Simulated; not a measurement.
# NaTe, a composed functional: a self-consistent calculation at fixed positions

Program: an electronic-structure code (development build), plane waves with its own PAW datasets. The cell is a known structure type with other elements put in, at an estimated volume. It was generated, and needn't be a real material.

## Input

Lengths are in Å, energies in eV and positions fractional. Keys for the starting density, mixing and convergence are left out.

```yaml
crystal:
  lattice:
    - [0.0, 3.007941, 3.007941]
    - [3.007941, 0.0, 3.007941]
    - [3.007941, 3.007941, 0.0]
  atoms:
    - { symbol: Na, position: [0.0, 0.0, 0.0] }
    - { symbol: Te, position: [0.5, 0.5, 0.5] }
kpoints:
  mp_grid: { grid: [3, 3, 3], shift: [0, 0, 0] }
magnetization:
  spin_polarized: false
scf:
  occupations: { method: fermi_dirac }
hamiltonian:
  pseudopotentials: { kind: paw }
  xc:
    exchange: pbe
    correlation: pbe
    exx: [{ coeff: 0.302, omega: 0.488 }, { coeff: 0.115 }]
basis:
  ecutwfc: 420
```

## Result

The hybrid ran on the mesh above. Its free energy and density were then corrected to a 5×5×5 mesh, by adding the change that a PBE run showed between the two meshes.

- Free energy: -8472.0144 eV per cell, -4236.0072 eV per atom (its zero depends on the PAW datasets)
- Valence electrons: 25
- k-points at the start of the run: 4
- Spin: not polarised

Electrons near each atom are the smooth valence density's integral over a sphere (radii in Å: Na 1.40, Te 1.40). The spheres may overlap, only waves up to 11 Å⁻¹ are summed, and the values aren't ionic charges.

| Atom | Electrons |
|---|---|
| Na 1 | 8.39 |
| Te 2 | 14.04 |

Long-wave Fourier components of the smooth valence density, as its integral over the cell times exp(-iG·r), in electrons:

| h k l | d, Å | Re | Im |
|---|---|---|---|
| 0 1 0 | 3.473 | -3.51 | 0.00 |
| 1 0 0 | 3.473 | -3.51 | 0.00 |
| 0 0 1 | 3.473 | -3.51 | 0.00 |
| 1 1 1 | 3.473 | -3.51 | 0.00 |
| 0 1 1 | 3.008 | 16.0 | 0.00 |
| 1 0 1 | 3.008 | 16.0 | 0.00 |
| 1 1 0 | 3.008 | 16.0 | 0.00 |
| 0 1 -1 | 2.127 | 12.0 | 0.00 |
| 1 0 -1 | 2.127 | 12.0 | 0.00 |
| 1 1 2 | 2.127 | 12.0 | 0.00 |
| 1 2 1 | 2.127 | 12.0 | 0.00 |
| 1 -1 0 | 2.127 | 12.0 | 0.00 |
| 2 1 1 | 2.127 | 12.0 | 0.00 |
| 0 1 2 | 1.814 | -0.28 | 0.00 |

This state isn't known to be the ground state.
